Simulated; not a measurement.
# Rb2SeBr6, r2SCAN with spin-orbit coupling: a self-consistent calculation at fixed positions

Program: an electronic-structure code (development build), plane waves with its own PAW datasets. The cell is a known structure type with other elements put in, at an estimated volume. It was generated, and needn't be a real material.

## Input

Lengths are in Å, energies in eV and positions fractional. Keys for the starting density, mixing and convergence are left out.

```yaml
crystal:
  lattice:
    - [0.0, 5.292185, 5.292185]
    - [5.292185, 0.0, 5.292185]
    - [5.292185, 5.292185, 0.0]
  atoms:
    - { symbol: Rb, position: [0.25, 0.25, 0.25] }
    - { symbol: Rb, position: [0.75, 0.75, 0.75] }
    - { symbol: Se, position: [0.0, 0.0, 0.0] }
    - { symbol: Br, position: [0.76, 0.24, 0.24] }
    - { symbol: Br, position: [0.24, 0.76, 0.24] }
    - { symbol: Br, position: [0.24, 0.76, 0.76] }
    - { symbol: Br, position: [0.76, 0.24, 0.76] }
    - { symbol: Br, position: [0.24, 0.24, 0.76] }
    - { symbol: Br, position: [0.76, 0.76, 0.24] }
kpoints:
  mp_grid: { grid: [3, 3, 3], shift: [0.0, 0.0, 0.0] }
magnetization:
  noncollinear: true
  spin_orbit: true
scf:
  occupations: { method: cold, width: 0.0784 }
hamiltonian:
  pseudopotentials: { kind: paw_fr }
  xc: r2scan
basis:
  ecutwfc: 500
```

## Result

- Free energy: -28768.7048 eV per cell, -3196.5228 eV per atom (its zero depends on the PAW datasets)
- Energy extrapolated to zero smearing: -28768.7048 eV per cell
- Valence electrons: 76
- k-points at the start of the run: 4
- Spin: spinor wavefunctions, with every site's spin moment under 0.01 μB

Electrons near each atom are the smooth valence density's integral over a sphere (radii in Å: Rb 1.40, Se 1.40, Br 1.40). The spheres may overlap, only waves up to 11 Å⁻¹ are summed, and the values aren't ionic charges.

| Atom | Electrons |
|---|---|
| Rb 1 | 7.43 |
| Rb 2 | 7.43 |
| Se 3 | 14.83 |
| Br 4 | 6.08 |
| Br 5 | 6.08 |
| Br 6 | 6.08 |
| Br 7 | 6.08 |
| Br 8 | 6.08 |
| Br 9 | 6.08 |

Long-wave Fourier components of the smooth valence density, as its integral over the cell times exp(-iG·r), in electrons:

| h k l | d, Å | Re | Im |
|---|---|---|---|
| 0 1 0 | 6.111 | 16.3 | 0.00 |
| 1 0 0 | 6.111 | 16.3 | 0.00 |
| 0 0 1 | 6.111 | 16.3 | 0.00 |
| 1 1 1 | 6.111 | 16.3 | 0.00 |
| 0 1 1 | 5.292 | 10.9 | 0.00 |
| 1 0 1 | 5.292 | 10.9 | 0.00 |
| 1 1 0 | 5.292 | 10.9 | 0.00 |
| 1 -1 0 | 3.742 | 14.5 | 0.00 |
| 1 2 1 | 3.742 | 14.5 | 0.00 |
| 2 1 1 | 3.742 | 14.5 | 0.00 |
| 0 1 -1 | 3.742 | 14.5 | 0.00 |
| 1 0 -1 | 3.742 | 14.5 | 0.00 |
| 1 1 2 | 3.742 | 14.5 | 0.00 |
| 1 -1 1 | 3.191 | 10.7 | 0.00 |

This state isn't known to be the ground state.
